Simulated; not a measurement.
# SnCs2Cl6, a composed functional: a self-consistent calculation at fixed positions

Program: an electronic-structure code (development build), plane waves with its own PAW datasets. The cell is a slab in vacuum. It was generated, and needn't be a real material.

## Input

Lengths are in Å, energies in eV and positions fractional. Keys for the starting density, mixing and convergence are left out.

```yaml
crystal:
  lattice:
    - [7.004771, 0.0, 0.0]
    - [3.680226, 6.30133, 0.0]
    - [0.0, 0.0, 15.964965]
  atoms:
    - { symbol: Sn, position: [0.140631, 0.160191, 0.16726] }
    - { symbol: Cs, position: [0.514189, 0.474657, 0.258024] }
    - { symbol: Cs, position: [0.835151, 0.852305, 0.081094] }
    - { symbol: Cl, position: [0.509086, 0.980463, 0.264177] }
    - { symbol: Cl, position: [0.321644, 0.306776, 0.094428] }
    - { symbol: Cl, position: [0.833801, 0.309802, 0.080988] }
    - { symbol: Cl, position: [0.985218, 0.025725, 0.265177] }
    - { symbol: Cl, position: [0.993604, 0.470812, 0.254484] }
    - { symbol: Cl, position: [0.329925, 0.829316, 0.093756] }
kpoints:
  mp_grid: { grid: [3, 3, 1], shift: [0.0, 0.5, 0.0] }
magnetization:
  spin_polarized: false
scf:
  occupations: { method: fermi_dirac }
  lower_state_search: "off"
hamiltonian:
  pseudopotentials: { kind: paw }
  xc: { exchange: b88, correlation: lyp }
basis:
  ecutwfc: 420
```

## Result

- Free energy: -23939.2689 eV per cell, -2659.9188 eV per atom (its zero depends on the PAW datasets)
- Energy extrapolated to zero smearing: -23939.2689 eV per cell
- Valence electrons: 74
- k-points at the start of the run: 5
- Spin: not polarised

Electrons near each atom are the smooth valence density's integral over a sphere (radii in Å: Sn 1.40, Cs 1.40, Cl 1.28). The spheres may overlap, only waves up to 11 Å⁻¹ are summed, and the values aren't ionic charges.

| Atom | Electrons |
|---|---|
| Sn 1 | 12.43 |
| Cs 2 | 6.69 |
| Cs 3 | 6.68 |
| Cl 4 | 6.18 |
| Cl 5 | 6.28 |
| Cl 6 | 6.29 |
| Cl 7 | 6.25 |
| Cl 8 | 6.25 |
| Cl 9 | 6.26 |

Long-wave Fourier components of the smooth valence density, as the integral over the cell of the density times exp(-iG·r), in electrons:

| h k l | d, Å | Re | Im |
|---|---|---|---|
| 0 0 1 | 15.965 | 29.6 | -56.1 |
| 0 0 2 | 7.982 | -20.8 | -31.0 |
| 0 1 0 | 6.301 | 8.43 | -13.1 |
| 1 1 0 | 6.195 | -2.83 | -12.2 |
| 1 0 0 | 6.049 | 7.65 | -7.21 |
| 0 1 1 | 5.861 | -6.62 | -11.5 |
| 0 1 -1 | 5.861 | 15.7 | 0.85 |
| 1 1 1 | 5.776 | -12.5 | -2.25 |
| 1 1 -1 | 5.776 | 9.26 | -7.40 |
| 1 0 1 | 5.656 | -2.04 | -9.81 |
| 1 0 -1 | 5.656 | 11.3 | 1.76 |
| 0 0 3 | 5.322 | -8.42 | -0.05 |
| 0 1 2 | 4.946 | -9.96 | 0.66 |
| 0 1 -2 | 4.946 | 6.82 | 12.1 |

This state isn't known to be the ground state.
